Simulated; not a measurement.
# Cu4Sb4S8, r2SCAN: a self-consistent calculation at fixed positions

Program: an electronic-structure code (development build), plane waves with its own PAW datasets. The cell is a slab in vacuum. It was generated, and needn't be a real material.

## Input

Lengths are in Å, energies in eV and positions fractional. Keys for the starting density, mixing and convergence are left out.

```yaml
crystal:
  lattice:
    - [3.815154, 0.0, 0.0]
    - [0.250449, 14.720477, 0.0]
    - [0.0, 0.0, 21.77506341]
  atoms:
    - { symbol: Cu, position: [0.713612, 0.169771, 0.57026605] }
    - { symbol: Cu, position: [0.245279, 0.665742, 0.56574295] }
    - { symbol: Cu, position: [0.732676, 0.332312, 0.42919705] }
    - { symbol: Cu, position: [0.262127, 0.827355, 0.43058218] }
    - { symbol: Sb, position: [0.250332, 0.062384, 0.42366041] }
    - { symbol: Sb, position: [0.763249, 0.552965, 0.43872685] }
    - { symbol: Sb, position: [0.247023, 0.432158, 0.56612534] }
    - { symbol: Sb, position: [0.758989, 0.923895, 0.57646938] }
    - { symbol: S, position: [0.229704, 0.089136, 0.53001624] }
    - { symbol: S, position: [0.75266, 0.585139, 0.60964522] }
    - { symbol: S, position: [0.253241, 0.408882, 0.39035478] }
    - { symbol: S, position: [0.727028, 0.89289, 0.46134081] }
    - { symbol: S, position: [0.73336, 0.186268, 0.39084378] }
    - { symbol: S, position: [0.256698, 0.674328, 0.46562675] }
    - { symbol: S, position: [0.739233, 0.317743, 0.53383094] }
    - { symbol: S, position: [0.255299, 0.81405, 0.60832962] }
kpoints:
  mp_grid: { grid: [5, 2, 1], shift: [0.5, 0.5, 0.0] }
magnetization:
  spin_polarized: false
scf:
  occupations: { method: fermi_dirac }
  lower_state_search: "off"
hamiltonian:
  pseudopotentials: { kind: paw }
  xc: r2scan
efield:
  axis: 3
  dipole_correction: true
  amplitude: 0.23
basis:
  ecutwfc: 500
```

## Result

- Free energy: -59767.3486 eV per cell, -3735.4593 eV per atom (its zero depends on the PAW datasets)
- Energy extrapolated to zero smearing: -59767.2116 eV per cell
- Valence electrons: 184
- k-points at the start of the run: 5
- Spin: not polarised

Electrons near each atom are the smooth valence density's integral over a sphere (radii in Å: Cu 1.40, Sb 1.40, S 1.32). The spheres may overlap, only waves up to 11 Å⁻¹ are summed, and the values aren't ionic charges.

| Atom | Electrons |
|---|---|
| Cu 1 | 18.33 |
| Cu 2 | 18.59 |
| Cu 3 | 18.62 |
| Cu 4 | 18.59 |
| Sb 5 | 12.91 |
| Sb 6 | 12.79 |
| Sb 7 | 12.79 |
| Sb 8 | 12.88 |
| S 9 | 5.41 |
| S 10 | 5.13 |
| S 11 | 5.19 |
| S 12 | 5.43 |
| S 13 | 5.18 |
| S 14 | 5.38 |
| S 15 | 5.36 |
| S 16 | 5.24 |

Long-wave Fourier components of the smooth valence density, as its integral over the cell times exp(-iG·r), in electrons:

| h k l | d, Å | Re | Im |
|---|---|---|---|
| 0 0 1 | 21.775 | -163 | -0.51 |
| 0 1 0 | 14.720 | -2.67 | 0.11 |
| 0 1 1 | 12.195 | -5.73 | -0.68 |
| 0 1 -1 | 12.195 | 10.2 | -0.15 |
| 0 0 2 | 10.887 | 109 | 0.77 |
| 0 1 2 | 8.754 | 8.88 | 1.56 |
| 0 1 -2 | 8.754 | -11.7 | 0.75 |
| 0 2 0 | 7.360 | -6.97 | 2.93 |
| 0 0 3 | 7.258 | -39.2 | -0.70 |
| 0 2 1 | 6.973 | 17.3 | -2.53 |
| 0 2 -1 | 6.973 | -4.47 | -2.02 |
| 0 1 3 | 6.510 | -4.11 | -2.29 |
| 0 1 -3 | 6.510 | 5.89 | -1.56 |
| 0 2 2 | 6.098 | -24.5 | 1.19 |

This state isn't known to be the ground state.
